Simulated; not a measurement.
# Cs2TeBr6, PBE: a self-consistent calculation at fixed positions

Program: an electronic-structure code (development build), plane waves with its own PAW datasets. The cell is strained, with displaced atoms. It was generated, and needn't be a real material. It carries a charge of -1 e.

## Input

Lengths are in Å, energies in eV and positions fractional. Keys for the starting density, mixing and convergence are left out.

```yaml
crystal:
  lattice:
    - [0.229756, 5.265269, 5.06901]
    - [5.700863, -0.154681, 5.453447]
    - [5.699991, 5.648834, -0.153809]
  atoms:
    - { symbol: Cs, position: [0.265334, 0.297471, 0.239379] }
    - { symbol: Cs, position: [0.69339, 0.822743, 0.770903] }
    - { symbol: Te, position: [0.0033, 0.987179, 0.001635] }
    - { symbol: Br, position: [0.74224, 0.226556, 0.250129] }
    - { symbol: Br, position: [0.206724, 0.796035, 0.23497] }
    - { symbol: Br, position: [0.244619, 0.802768, 0.730317] }
    - { symbol: Br, position: [0.713441, 0.238327, 0.785486] }
    - { symbol: Br, position: [0.206109, 0.25798, 0.764258] }
    - { symbol: Br, position: [0.684752, 0.785274, 0.291351] }
kpoints:
  mp_grid: { grid: [3, 3, 3], shift: [0.5, 0.0, 0.0] }
magnetization:
  spin_polarized: false
scf:
  occupations: { method: fermi_dirac }
  lower_state_search: "off"
hamiltonian:
  pseudopotentials: { kind: paw }
  xc: pbe
total_charge: -1
basis:
  ecutwfc: 420
```

## Result

- Free energy: -35023.4065 eV per cell, -3891.4896 eV per atom (its zero depends on the PAW datasets)
- Energy extrapolated to zero smearing: -35023.3444 eV per cell
- Valence electrons: 77
- k-points at the start of the run: 14
- Spin: not polarised

Electrons near each atom are the smooth valence density's integral over a sphere (radii in Å: Cs 1.40, Te 1.40, Br 1.40). The spheres may overlap, only waves up to 11 Å⁻¹ are summed, and the values aren't ionic charges.

| Atom | Electrons |
|---|---|
| Cs 1 | 6.71 |
| Cs 2 | 6.71 |
| Te 3 | 14.18 |
| Br 4 | 6.14 |
| Br 5 | 6.21 |
| Br 6 | 6.15 |
| Br 7 | 6.12 |
| Br 8 | 6.16 |
| Br 9 | 6.10 |

Long-wave Fourier components of the smooth valence density, as the integral over the cell of the density times exp(-iG·r), in electrons:

| h k l | d, Å | Re | Im |
|---|---|---|---|
| 0 1 0 | 6.542 | 20.7 | -0.03 |
| 0 0 1 | 6.530 | 15.3 | -0.19 |
| 1 1 1 | 6.282 | 17.6 | 0.66 |
| 1 0 0 | 5.942 | 9.91 | -0.64 |
| 0 1 1 | 5.578 | 12.3 | 0.96 |
| 1 0 1 | 5.510 | 12.1 | -0.63 |
| 1 1 0 | 5.315 | 11.7 | 2.53 |
| 0 1 -1 | 4.032 | 11.5 | -3.40 |
| 1 1 2 | 4.010 | 11.6 | -4.36 |
| 1 2 1 | 3.938 | 10.7 | -2.85 |
| 1 -1 0 | 3.836 | 10.1 | 2.83 |
| 1 0 -1 | 3.763 | 11.6 | -0.14 |
| 2 1 1 | 3.647 | 11.6 | -5.85 |
| 1 0 2 | 3.441 | 6.60 | -0.90 |

This state isn't known to be the ground state.
